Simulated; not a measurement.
# La2In2Se4O2, r2SCAN: a self-consistent calculation at fixed positions

Program: an electronic-structure code (development build), plane waves with its own PAW datasets. The cell is a known structure type with other elements put in, then strained and with its atoms displaced. It was generated, and needn't be a real material.

## Input

Lengths are in Å, energies in eV and positions fractional. Keys for the starting density, mixing and convergence are left out.

```yaml
crystal:
  lattice:
    - [4.238288, 0.021767, 0.015492]
    - [0.021684, 4.283737, -0.00856]
    - [0.048143, -0.026702, 13.110054]
  atoms:
    - { symbol: La, position: [0.240892, 0.23008, 0.117705] }
    - { symbol: La, position: [0.723668, 0.737828, 0.899532] }
    - { symbol: In, position: [0.197933, 0.266275, 0.606702] }
    - { symbol: In, position: [0.78759, 0.740929, 0.388594] }
    - { symbol: Se, position: [0.252004, 0.239101, 0.410054] }
    - { symbol: Se, position: [0.752221, 0.748776, 0.588032] }
    - { symbol: Se, position: [0.249948, 0.224751, 0.786813] }
    - { symbol: Se, position: [0.74964, 0.758799, 0.217221] }
    - { symbol: O, position: [0.740177, 0.25461, 0.992597] }
    - { symbol: O, position: [0.270265, 0.740516, 0.000741] }
kpoints:
  mp_grid: { grid: [4, 4, 2], shift: [0.0, 0.5, 0.0] }
magnetization:
  spin_polarized: false
scf:
  occupations: { method: fermi_dirac }
  lower_state_search: "off"
hamiltonian:
  pseudopotentials: { kind: paw }
  xc: r2scan
basis:
  ecutwfc: 500
```

## Result

- Free energy: -46816.1003 eV per cell, -4681.6100 eV per atom (its zero depends on the PAW datasets)
- Energy extrapolated to zero smearing: -46816.1000 eV per cell
- Valence electrons: 124
- k-points at the start of the run: 16
- Spin: not polarised

Electrons near each atom are the smooth valence density's integral over a sphere (radii in Å: La 1.40, In 1.40, Se 1.40, O 0.95). The spheres may overlap, only waves up to 11 Å⁻¹ are summed, and the values aren't ionic charges.

| Atom | Electrons |
|---|---|
| La 1 | 8.00 |
| La 2 | 8.12 |
| In 3 | 11.43 |
| In 4 | 11.52 |
| Se 5 | 15.10 |
| Se 6 | 15.06 |
| Se 7 | 15.15 |
| Se 8 | 15.30 |
| O 9 | 5.62 |
| O 10 | 5.62 |

Long-wave Fourier components of the smooth valence density, as its integral over the cell times exp(-iG·r), in electrons:

| h k l | d, Å | Re | Im |
|---|---|---|---|
| 0 0 1 | 13.110 | -11.2 | -1.08 |
| 0 0 2 | 6.555 | 5.71 | 1.16 |
| 0 0 3 | 4.370 | 0.64 | 2.68 |
| 0 1 0 | 4.284 | 1.90 | 0.25 |
| 1 0 0 | 4.238 | 3.59 | 0.22 |
| 0 1 -1 | 4.077 | -15.1 | 0.48 |
| 0 1 1 | 4.067 | 16.7 | -0.05 |
| 1 0 1 | 4.041 | 9.49 | -0.15 |
| 1 0 -1 | 4.024 | -20.6 | 0.16 |
| 0 1 -2 | 3.592 | -8.51 | -0.23 |
| 0 1 2 | 3.579 | 2.86 | 1.29 |
| 1 0 2 | 3.571 | 5.21 | -1.43 |
| 1 0 -2 | 3.547 | -5.59 | 2.75 |
| 0 0 4 | 3.277 | -12.6 | 0.64 |

This state isn't known to be the ground state.
